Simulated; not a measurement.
# Hf, a composed functional: a self-consistent calculation at fixed positions

Program: an electronic-structure code (development build), plane waves with its own PAW datasets. The cell is a known structure type with other elements put in, then strained and with its atoms displaced. It was generated, and needn't be a real material.

## Input

Lengths are in Å, energies in eV and positions fractional. Keys for the starting density, mixing and convergence are left out.

```yaml
crystal:
  lattice:
    - [-0.084981, 2.14766, 2.211347]
    - [2.157482, -0.031117, 2.157482]
    - [2.1244, 2.060714, 0.001965]
  atoms:
    - { symbol: Hf, position: [0.012806, 0.986368, 0.008894] }
kpoints:
  mp_grid: { grid: [4, 4, 5], shift: [0, 0, 0] }
magnetization:
  spin_polarized: false
scf:
  occupations: { method: gaussian, width: 0.1055 }
hamiltonian:
  pseudopotentials: { kind: paw }
  xc:
    exchange: pbe
    correlation: pbe
    exx: [{ coeff: 0.217, omega: 0.627 }, { coeff: 0.094 }]
basis:
  ecutwfc: 420
```

## Result

The hybrid ran on the mesh above. Its free energy and density were then corrected to a 7×7×7 mesh, by adding the change that a PBE run showed between the two meshes.

- Free energy: -15720.4414 eV per cell, -15720.4414 eV per atom (its zero depends on the PAW datasets)
- Valence electrons: 26
- k-points at the start of the run: 42
- Spin: not polarised

Electrons near each atom are the smooth valence density's integral over a sphere (radii in Å: Hf 1.40). The spheres may overlap, only waves up to 11 Å⁻¹ are summed, and the values aren't ionic charges.

| Atom | Electrons |
|---|---|
| Hf 1 | 24.17 |

Long-wave Fourier components of the smooth valence density, as its integral over the cell times exp(-iG·r), in electrons:

| h k l | d, Å | Re | Im |
|---|---|---|---|
| 1 0 0 | 2.583 | 15.5 | -1.25 |
| 0 1 0 | 2.500 | 15.1 | 1.29 |
| 1 1 1 | 2.451 | 14.8 | -0.75 |
| 0 0 1 | 2.447 | 14.8 | -0.83 |
| 1 1 0 | 2.182 | 13.3 | 0.07 |
| 0 1 1 | 2.180 | 13.3 | 0.40 |
| 1 0 1 | 2.117 | 12.8 | -1.76 |
| 1 -1 0 | 1.562 | 8.41 | -1.41 |
| 1 0 -1 | 1.560 | 8.50 | -0.21 |
| 2 1 1 | 1.539 | 8.20 | -1.08 |
| 1 2 1 | 1.525 | 8.13 | 0.28 |
| 0 1 -1 | 1.501 | 7.81 | 1.11 |
| 1 1 2 | 1.479 | 7.59 | -0.81 |
| 1 -1 -1 | 1.344 | 6.08 | -0.67 |

This state isn't known to be the ground state.
